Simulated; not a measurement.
# Sc4In4Ag8, PBE: a self-consistent calculation at fixed positions

Program: an electronic-structure code (development build), plane waves with its own PAW datasets. The cell is strained, with displaced atoms. It was generated, and needn't be a real material.

## Input

Lengths are in Å, energies in eV and positions fractional. Keys for the starting density, mixing and convergence are left out.

```yaml
crystal:
  lattice:
    - [-3.318675, 3.158871, 6.870871]
    - [3.20521, -3.400485, 6.934945]
    - [3.239785, 3.257521, -0.08877]
  atoms:
    - { symbol: Sc, position: [0.257808, 0.25019, 0.032689] }
    - { symbol: Sc, position: [0.247894, 0.737505, 0.496927] }
    - { symbol: Sc, position: [0.744982, 0.255324, 0.515856] }
    - { symbol: Sc, position: [0.766718, 0.743264, 0.025397] }
    - { symbol: In, position: [0.986243, 0.993129, 0.005639] }
    - { symbol: In, position: [0.002779, 0.495092, 0.502437] }
    - { symbol: In, position: [0.518294, 0.000154, 0.501738] }
    - { symbol: In, position: [0.490002, 0.507084, 0.00481] }
    - { symbol: Ag, position: [0.117684, 0.142417, 0.48982] }
    - { symbol: Ag, position: [0.105274, 0.641698, 0.973294] }
    - { symbol: Ag, position: [0.639485, 0.111627, 0.988133] }
    - { symbol: Ag, position: [0.62638, 0.632424, 0.499658] }
    - { symbol: Ag, position: [0.379294, 0.3699, 0.499743] }
    - { symbol: Ag, position: [0.380939, 0.875145, 0.981194] }
    - { symbol: Ag, position: [0.892188, 0.35143, 0.003405] }
    - { symbol: Ag, position: [0.881591, 0.863076, 0.471024] }
kpoints:
  mp_grid: { grid: [3, 3, 4], shift: [0.0, 0.5, 0.0] }
magnetization:
  spin_polarized: false
scf:
  occupations: { method: fermi_dirac }
  lower_state_search: "off"
hamiltonian:
  pseudopotentials: { kind: paw }
  xc: pbe
basis:
  ecutwfc: 420
```

## Result

- Free energy: -91662.5800 eV per cell, -5728.9113 eV per atom (its zero depends on the PAW datasets)
- Energy extrapolated to zero smearing: -91662.4710 eV per cell
- Valence electrons: 248
- k-points at the start of the run: 19
- Spin: not polarised

Electrons near each atom are the smooth valence density's integral over a sphere (radii in Å: Sc 1.40, In 1.40, Ag 1.40). The spheres may overlap, only waves up to 11 Å⁻¹ are summed, and the values aren't ionic charges.

| Atom | Electrons |
|---|---|
| Sc 1 | 9.58 |
| Sc 2 | 9.56 |
| Sc 3 | 9.58 |
| Sc 4 | 9.68 |
| In 5 | 11.66 |
| In 6 | 11.65 |
| In 7 | 11.62 |
| In 8 | 11.57 |
| Ag 9 | 18.19 |
| Ag 10 | 18.30 |
| Ag 11 | 18.28 |
| Ag 12 | 18.20 |
| Ag 13 | 18.26 |
| Ag 14 | 18.15 |
| Ag 15 | 18.22 |
| Ag 16 | 18.31 |

Long-wave Fourier components of the smooth valence density, as the integral over the cell of the density times exp(-iG·r), in electrons:

| h k l | d, Å | Re | Im |
|---|---|---|---|
| 0 1 0 | 7.731 | 1.44 | 1.03 |
| 1 0 0 | 7.636 | 4.72 | 3.67 |
| 1 1 0 | 6.899 | -2.95 | 4.89 |
| 1 -1 0 | 4.625 | 0.80 | 5.54 |
| 0 0 1 | 4.592 | -0.32 | -1.37 |
| 1 2 0 | 4.140 | -6.81 | 2.47 |
| 2 1 0 | 4.096 | -2.62 | 1.15 |
| 0 1 -1 | 3.993 | 6.44 | 3.48 |
| 1 0 -1 | 3.964 | 0.86 | 3.79 |
| 1 0 1 | 3.907 | 4.77 | -2.21 |
| 0 1 1 | 3.905 | 4.79 | 0.18 |
| 1 1 -1 | 3.890 | 8.83 | -1.99 |
| 0 2 0 | 3.866 | -6.29 | -0.68 |
| 2 0 0 | 3.818 | 14.2 | 2.26 |

This state isn't known to be the ground state.
